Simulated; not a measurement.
# NiSnF6, a composed functional +U: a self-consistent calculation at fixed positions

Program: an electronic-structure code (development build), plane waves with its own PAW datasets. The cell is strained, with displaced atoms. It was generated, and needn't be a real material.

## Input

Lengths are in Å, energies in eV and positions fractional. Keys for the starting density, mixing and convergence are left out.

```yaml
crystal:
  lattice:
    - [2.462751, 4.367778, 0.061003]
    - [-2.492548, 4.384981, 0.038953]
    - [-2.462981, 1.51878, 4.693297]
  atoms:
    - { symbol: Ni, position: [0.49445, 0.020927, 0.47497] }
    - { symbol: Sn, position: [0.009754, 0.97802, 0.01439] }
    - { symbol: F, position: [0.461666, 0.558362, 0.235603] }
    - { symbol: F, position: [0.989847, 0.203057, 0.192231] }
    - { symbol: F, position: [0.796893, 0.751077, 0.227312] }
    - { symbol: F, position: [0.604529, 0.379116, 0.768839] }
    - { symbol: F, position: [0.015157, 0.817394, 0.784584] }
    - { symbol: F, position: [0.16736, 0.238453, 0.73346] }
kpoints:
  mp_grid: { grid: [4, 5, 4], shift: [0.0, 0.0, 0.0] }
magnetization:
  spin_polarized: false
scf:
  occupations: { method: gaussian, width: 0.1197 }
  lower_state_search: "off"
hamiltonian:
  pseudopotentials: { kind: paw }
  xc:
    exchange: { pbe: { weight: 1.0, kappa: 0.719, mu: 0.1102 } }
    correlation: pbe
  hubbard:
    projectors: all-electron-ortho-atomic
    sites: [{ species: Ni, l: d, u_eff: 2.14 }]
basis:
  ecutwfc: 420
```

## Result

- Free energy: -16499.3996 eV per cell, -2062.4249 eV per atom (its zero depends on the PAW datasets)
- Energy extrapolated to zero smearing: -16499.3408 eV per cell
- Valence electrons: 74
- k-points at the start of the run: 42
- Spin: not polarised

Electrons near each atom are the smooth valence density's integral over a sphere (radii in Å: Ni 1.38, Sn 1.40, F 0.96). The spheres may overlap, only waves up to 11 Å⁻¹ are summed, and the values aren't ionic charges.

| Atom | Electrons |
|---|---|
| Ni 1 | 16.53 |
| Sn 2 | 14.03 |
| F 3 | 6.66 |
| F 4 | 6.78 |
| F 5 | 6.68 |
| F 6 | 6.74 |
| F 7 | 6.78 |
| F 8 | 6.68 |

Eigenvalues of the Hubbard occupation matrices (for one spin):

- Ni 1 3d: 0.51 0.73 1.00 1.00 1.00

Long-wave Fourier components of the smooth valence density, as the integral over the cell of the density times exp(-iG·r), in electrons:

| h k l | d, Å | Re | Im |
|---|---|---|---|
| 0 0 1 | 4.687 | 0.40 | -3.00 |
| 1 1 0 | 4.152 | 1.50 | 0.07 |
| 0 1 1 | 4.138 | 2.66 | 2.91 |
| 1 0 0 | 4.133 | 1.20 | 1.52 |
| 1 1 1 | 3.753 | 19.6 | 2.20 |
| 0 1 0 | 3.678 | 18.2 | -2.91 |
| 1 0 -1 | 3.638 | 19.1 | -2.38 |
| 1 0 1 | 2.746 | 27.7 | 4.96 |
| 0 1 2 | 2.732 | 21.2 | 2.95 |
| 1 1 -1 | 2.711 | 27.3 | -3.63 |
| 1 2 1 | 2.522 | 7.39 | -1.07 |
| 2 1 0 | 2.506 | 7.89 | -1.00 |
| 1 -1 -1 | 2.478 | 7.43 | 2.31 |
| 1 1 2 | 2.390 | -14.5 | -0.19 |

This state isn't known to be the ground state. Spin polarisation was switched off, and a magnetic state may lie much lower.
